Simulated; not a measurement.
# HgEu, r2SCAN +U with spin-orbit coupling: a self-consistent calculation at fixed positions

Program: an electronic-structure code (development build), plane waves with its own PAW datasets. The cell matches entry 1524578 of the Crystallography Open Database, at 0.999 times its volume per atom.

## Input

Lengths are in Å, energies in eV and positions fractional. Keys for the starting density, mixing and convergence are left out.

```yaml
crystal:
  lattice:
    - [3.87905, 0.0, 0.0]
    - [0.0, 3.87905, 0.0]
    - [0.0, 0.0, 3.87905]
  atoms:
    - { symbol: Hg, position: [0.5, 0.5, 0.5] }
    - { symbol: Eu, position: [0.0, 0.0, 0.0] }
kpoints:
  mp_grid: { grid: [5, 5, 5], shift: [0.0, 0.0, 0.0] }
magnetization:
  noncollinear: true
  spin_orbit: true
scf:
  occupations: { method: gaussian, width: 0.07 }
hamiltonian:
  pseudopotentials: { kind: paw_fr }
  xc: r2scan
  hubbard:
    projectors: all-electron-ortho-atomic
    sites: [{ species: Eu, l: f, u: 7.96, j: 0.88 }]
basis:
  ecutwfc: 500
```

## Result

- Free energy: -22560.5132 eV per cell, -11280.2566 eV per atom (its zero depends on the PAW datasets)
- Energy extrapolated to zero smearing: -22560.5101 eV per cell
- Valence electrons: 37
- k-points at the start of the run: 10
- Spin: spinor wavefunctions, with every site's spin moment under 0.01 μB

Electrons near each atom are the smooth valence density's integral over a sphere (radii in Å: Hg 1.40, Eu 1.40). The spheres may overlap, only waves up to 11 Å⁻¹ are summed, and the values aren't ionic charges.

| Atom | Electrons |
|---|---|
| Hg 1 | 18.64 |
| Eu 2 | 14.46 |

Eigenvalues of the Hubbard occupation matrices (spin and orbital together):

- Eu 2 4f: 0.00 0.00 0.00 0.00 0.00 0.00 0.00 0.00 1.00 1.00 1.00 1.00 1.00 1.00

Long-wave Fourier components of the smooth valence density, as its integral over the cell times exp(-iG·r), in electrons:

| h k l | d, Å | Re | Im |
|---|---|---|---|
| 0 0 1 | 3.879 | -3.52 | 0.00 |
| 0 1 0 | 3.879 | -3.52 | 0.00 |
| 1 0 0 | 3.879 | -3.52 | 0.00 |
| 0 1 1 | 2.743 | 20.1 | 0.00 |
| 0 1 -1 | 2.743 | 20.1 | 0.00 |
| 1 0 1 | 2.743 | 20.1 | 0.00 |
| 1 0 -1 | 2.743 | 20.1 | 0.00 |
| 1 1 0 | 2.743 | 20.1 | 0.00 |
| 1 -1 0 | 2.743 | 20.1 | 0.00 |
| 1 1 1 | 2.240 | -2.09 | 0.00 |
| 1 1 -1 | 2.240 | -2.09 | 0.00 |
| 1 -1 1 | 2.240 | -2.09 | 0.00 |
| 1 -1 -1 | 2.240 | -2.09 | 0.00 |
| 0 0 2 | 1.940 | 12.8 | 0.00 |

This state isn't known to be the ground state.
